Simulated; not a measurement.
# Li2La2Ti2O8, PBE +U: a self-consistent calculation at fixed positions

Program: an electronic-structure code (development build), plane waves with its own PAW datasets. The cell is strained, with displaced atoms. It was generated, and needn't be a real material.

## Input

Lengths are in Å, energies in eV and positions fractional. Keys for the starting density, mixing and convergence are left out.

```yaml
crystal:
  lattice:
    - [3.633481, -0.086198, 0.065906]
    - [-0.086198, 3.62655, -0.032923]
    - [0.211129, -0.10547, 12.229239]
  atoms:
    - { symbol: Li, position: [0.008165, 0.998372, 0.002512] }
    - { symbol: Li, position: [0.514093, 0.497456, 0.999974] }
    - { symbol: La, position: [0.988105, 0.4862, 0.375917] }
    - { symbol: La, position: [0.502415, 0.983373, 0.621953] }
    - { symbol: Ti, position: [0.005869, 0.485474, 0.792571] }
    - { symbol: Ti, position: [0.508084, 0.009756, 0.203837] }
    - { symbol: O, position: [0.993994, 0.00799, 0.761544] }
    - { symbol: O, position: [0.508667, 0.504228, 0.757138] }
    - { symbol: O, position: [0.512138, 0.501496, 0.243551] }
    - { symbol: O, position: [0.992697, 0.99476, 0.244544] }
    - { symbol: O, position: [0.00554, 0.489254, 0.582079] }
    - { symbol: O, position: [0.496467, 0.007711, 0.420441] }
    - { symbol: O, position: [0.994397, 0.502111, 0.938664] }
    - { symbol: O, position: [0.497023, 0.008814, 0.054807] }
kpoints:
  mp_grid: { grid: [5, 5, 2], shift: [0.0, 0.0, 0.0] }
magnetization:
  spin_polarized: false
scf:
  occupations: { method: fermi_dirac, width: 0.012 }
hamiltonian:
  pseudopotentials: { kind: paw }
  xc: pbe
  hubbard:
    projectors: all-electron-ortho-atomic
    sites: [{ species: Ti, l: d, u_eff: 6.45 }]
basis:
  ecutwfc: 420
```

## Result

- Free energy: -22458.9123 eV per cell, -1604.2080 eV per atom (its zero depends on the PAW datasets)
- Energy extrapolated to zero smearing: -22458.9123 eV per cell
- Valence electrons: 100
- k-points at the start of the run: 26
- Spin: not polarised

Electrons near each atom are the smooth valence density's integral over a sphere (radii in Å: Li 1.40, La 1.40, Ti 1.40, O 0.95). The spheres may overlap, only waves up to 11 Å⁻¹ are summed, and the values aren't ionic charges.

| Atom | Electrons |
|---|---|
| Li 1 | 3.80 |
| Li 2 | 3.86 |
| La 3 | 8.34 |
| La 4 | 8.32 |
| Ti 5 | 12.73 |
| Ti 6 | 12.41 |
| O 7 | 5.90 |
| O 8 | 5.89 |
| O 9 | 5.89 |
| O 10 | 5.88 |
| O 11 | 5.65 |
| O 12 | 5.65 |
| O 13 | 5.80 |
| O 14 | 5.78 |

Eigenvalues of the Hubbard occupation matrices (for one spin):

- Ti 5 3d: 0.14 0.17 0.18 0.29 0.30
- Ti 6 3d: 0.14 0.17 0.18 0.29 0.29

Long-wave Fourier components of the smooth valence density, as the integral over the cell of the density times exp(-iG·r), in electrons:

| h k l | d, Å | Re | Im |
|---|---|---|---|
| 0 0 1 | 12.222 | -0.71 | 0.26 |
| 0 0 2 | 6.111 | -19.8 | 0.32 |
| 0 0 3 | 4.074 | 1.30 | 0.05 |
| 1 0 0 | 3.629 | 0.02 | 1.54 |
| 0 1 0 | 3.623 | -0.02 | -1.89 |
| 1 0 1 | 3.512 | 0.94 | 16.5 |
| 0 1 -1 | 3.489 | 0.45 | 16.3 |
| 0 1 1 | 3.458 | 0.07 | -16.5 |
| 1 0 -1 | 3.446 | -0.97 | -16.1 |
| 1 0 2 | 3.169 | -0.83 | 14.2 |
| 0 1 -2 | 3.139 | 0.02 | 15.0 |
| 0 1 2 | 3.094 | 1.33 | -13.9 |
| 1 0 -2 | 3.074 | -0.49 | -15.8 |
| 0 0 4 | 3.055 | 16.9 | -0.61 |

This state isn't known to be the ground state.
